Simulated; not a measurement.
# RhAl, PBE: a self-consistent calculation at fixed positions

Program: an electronic-structure code (development build), plane waves with its own PAW datasets. The cell is a known structure type with other elements put in, then strained and with its atoms displaced. It was generated, and needn't be a real material.

## Input

Lengths are in Å, energies in eV and positions fractional. Keys for the starting density, mixing and convergence are left out.

```yaml
crystal:
  lattice:
    - [2.989857, -0.024502, -0.009972]
    - [-0.024502, 3.009636, -0.005544]
    - [-0.009972, -0.005544, 2.978749]
  atoms:
    - { symbol: Rh, position: [0.564886, 0.506603, 0.521412] }
    - { symbol: Al, position: [0.942013, 0.996254, 0.985681] }
kpoints:
  mp_grid: { grid: [6, 6, 6], shift: [0.5, 0.5, 0.5] }
magnetization:
  spin_polarized: false
scf:
  occupations: { method: fermi_dirac }
  lower_state_search: "off"
hamiltonian:
  pseudopotentials: { kind: paw }
  xc: pbe
basis:
  ecutwfc: 420
```

## Result

- Free energy: -6942.0767 eV per cell, -3471.0383 eV per atom (its zero depends on the PAW datasets)
- Energy extrapolated to zero smearing: -6942.0678 eV per cell
- Valence electrons: 20
- k-points at the start of the run: 108
- Spin: not polarised

Electrons near each atom are the smooth valence density's integral over a sphere (radii in Å: Rh 1.40, Al 1.40). The spheres may overlap, only waves up to 11 Å⁻¹ are summed, and the values aren't ionic charges.

| Atom | Electrons |
|---|---|
| Rh 1 | 16.62 |
| Al 2 | 2.76 |

Long-wave Fourier components of the smooth valence density, as its integral over the cell times exp(-iG·r), in electrons:

| h k l | d, Å | Re | Im |
|---|---|---|---|
| 0 1 0 | 3.009 | -10.2 | 0.47 |
| 1 0 0 | 2.990 | -9.34 | 4.53 |
| 0 0 1 | 2.979 | -10.1 | 1.51 |
| 1 -1 0 | 2.138 | 6.76 | -2.63 |
| 0 1 -1 | 2.121 | 7.12 | 0.68 |
| 1 0 -1 | 2.117 | 6.88 | -1.96 |
| 0 1 1 | 2.113 | 6.99 | -1.26 |
| 1 1 0 | 2.104 | 6.34 | -3.12 |
| 1 0 1 | 2.103 | 6.01 | -3.71 |
| 1 -1 -1 | 1.739 | -5.25 | 1.16 |
| 1 -1 1 | 1.735 | -4.72 | 2.44 |
| 1 1 -1 | 1.724 | -5.05 | 1.55 |
| 1 1 1 | 1.712 | -4.39 | 2.72 |
| 0 2 0 | 1.505 | 3.63 | -0.32 |

This state isn't known to be the ground state.
